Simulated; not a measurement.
# Ta2O5, r2SCAN with spin-orbit coupling: a self-consistent calculation at fixed positions

Program: an electronic-structure code (development build), plane waves with its own PAW datasets. The cell is strained, with displaced atoms. It was generated, and needn't be a real material.

## Input

Lengths are in Å, energies in eV and positions fractional. Keys for the starting density, mixing and convergence are left out.

```yaml
crystal:
  lattice:
    - [2.62476594, 2.33164508, 0.01778874]
    - [2.621302, -2.32779332, 0.01108579]
    - [1.80479359, -0.00658411, -5.54984394]
  atoms:
    - { symbol: Ta, position: [0.22488172, 0.21867089, 0.72913103] }
    - { symbol: Ta, position: [0.78451058, 0.78357472, 0.2702286] }
    - { symbol: O, position: [0.35256553, 0.02518771, 0.06376032] }
    - { symbol: O, position: [0.97363083, 0.64351927, 0.93835904] }
    - { symbol: O, position: [0.77614317, 0.40693114, 0.67465559] }
    - { symbol: O, position: [0.5876636, 0.22830945, 0.32502877] }
    - { symbol: O, position: [0.19833022, 0.79388422, 0.49923841] }
kpoints:
  mp_grid: { grid: [5, 5, 3], shift: [0.5, 0.5, 0.0] }
magnetization:
  noncollinear: true
  spin_orbit: true
scf:
  occupations: { method: fermi_dirac }
hamiltonian:
  pseudopotentials: { kind: paw_fr }
  xc: r2scan
basis:
  ecutwfc: 500
```

## Result

- Free energy: -22685.6478 eV per cell, -3240.8068 eV per atom (its zero depends on the PAW datasets)
- Energy extrapolated to zero smearing: -22685.6473 eV per cell
- Valence electrons: 56
- k-points at the start of the run: 38
- Spin: spinor wavefunctions, with every site's spin moment under 0.01 μB

Electrons near each atom are the smooth valence density's integral over a sphere (radii in Å: Ta 1.40, O 0.95). The spheres may overlap, only waves up to 11 Å⁻¹ are summed, and the values aren't ionic charges.

| Atom | Electrons |
|---|---|
| Ta 1 | 12.01 |
| Ta 2 | 12.02 |
| O 3 | 5.80 |
| O 4 | 5.79 |
| O 5 | 6.05 |
| O 6 | 6.05 |
| O 7 | 5.86 |

Long-wave Fourier components of the smooth valence density, as its integral over the cell times exp(-iG·r), in electrons:

| h k l | d, Å | Re | Im |
|---|---|---|---|
| 0 0 1 | 5.560 | -2.82 | -0.11 |
| 1 0 0 | 3.412 | 2.79 | -0.46 |
| 0 1 0 | 3.404 | 2.66 | 0.23 |
| 0 1 1 | 3.218 | 11.3 | -5.54 |
| 1 0 1 | 3.218 | 11.0 | 5.23 |
| 0 0 2 | 2.780 | -5.95 | -0.09 |
| 1 0 -1 | 2.673 | -6.46 | -7.43 |
| 0 1 -1 | 2.666 | -6.51 | 7.74 |
| 1 1 1 | 2.593 | -1.34 | -0.45 |
| 1 1 0 | 2.499 | -7.95 | 0.46 |
| 0 1 2 | 2.415 | -2.16 | 7.77 |
| 1 0 2 | 2.411 | -1.62 | -7.66 |
| 1 -1 0 | 2.330 | -2.23 | -14.4 |
| 1 1 2 | 2.225 | -3.62 | -0.08 |

This state isn't known to be the ground state.
